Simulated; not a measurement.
# Li4Br4, a composed functional: a self-consistent calculation at fixed positions

Program: an electronic-structure code (development build), plane waves with its own PAW datasets. The cell is strained, with displaced atoms. It was generated, and needn't be a real material.

## Input

Lengths are in Å, energies in eV and positions fractional. Keys for the starting density, mixing and convergence are left out.

```yaml
crystal:
  lattice:
    - [-2.776379, 2.566578, 5.581513]
    - [2.610563, -2.65132, 5.540977]
    - [2.768389, 2.683867, -0.06264]
  atoms:
    - { symbol: Li, position: [0.991972, 0.004535, 0.0296] }
    - { symbol: Li, position: [0.99247, 0.479328, 0.501809] }
    - { symbol: Li, position: [0.487351, 0.000989, 0.502657] }
    - { symbol: Li, position: [0.485353, 0.507666, 0.032754] }
    - { symbol: Br, position: [0.271911, 0.240364, 0.999288] }
    - { symbol: Br, position: [0.277489, 0.755573, 0.500829] }
    - { symbol: Br, position: [0.744517, 0.263039, 0.509797] }
    - { symbol: Br, position: [0.745911, 0.759896, 0.020945] }
kpoints:
  mp_grid: { grid: [2, 2, 3], shift: [0, 0, 0] }
magnetization:
  spin_polarized: false
scf:
  occupations: { method: fermi_dirac }
hamiltonian:
  pseudopotentials: { kind: paw }
  xc: { preset: r2scan0, exx: 0.205 }
basis:
  ecutwfc: 500
```

## Result

The hybrid ran on the mesh above. Its free energy and density were then corrected to a 3×3×5 mesh, by adding the change that an r2SCAN run showed between the two meshes.

- Free energy: -12004.0347 eV per cell, -1500.5043 eV per atom (its zero depends on the PAW datasets)
- Valence electrons: 40
- k-points at the start of the run: 8
- Spin: not polarised

Electrons near each atom are the smooth valence density's integral over a sphere (radii in Å: Li 1.40, Br 1.40). The spheres may overlap, only waves up to 11 Å⁻¹ are summed, and the values aren't ionic charges.

| Atom | Electrons |
|---|---|
| Li 1 | 2.51 |
| Li 2 | 2.52 |
| Li 3 | 2.70 |
| Li 4 | 2.65 |
| Br 5 | 6.19 |
| Br 6 | 6.19 |
| Br 7 | 6.19 |
| Br 8 | 6.18 |

Long-wave Fourier components of the smooth valence density, as its integral over the cell times exp(-iG·r), in electrons:

| h k l | d, Å | Re | Im |
|---|---|---|---|
| 1 0 0 | 6.244 | -2.16 | -0.03 |
| 0 1 0 | 6.187 | 0.47 | -0.24 |
| 1 1 0 | 5.559 | -0.07 | -1.22 |
| 0 0 1 | 3.852 | -0.12 | -1.03 |
| 1 -1 0 | 3.748 | -0.05 | 0.09 |
| 1 0 -1 | 3.345 | -0.09 | -0.09 |
| 2 1 0 | 3.335 | -0.50 | -0.09 |
| 1 2 0 | 3.309 | -0.03 | 0.39 |
| 0 1 1 | 3.282 | 1.20 | 0.25 |
| 0 1 -1 | 3.259 | -0.15 | 0.24 |
| 1 0 1 | 3.216 | 0.41 | -0.03 |
| 1 1 -1 | 3.215 | -5.73 | 2.01 |
| 2 0 0 | 3.122 | -4.88 | 2.60 |
| 1 1 1 | 3.120 | -5.04 | 1.58 |

This state isn't known to be the ground state.
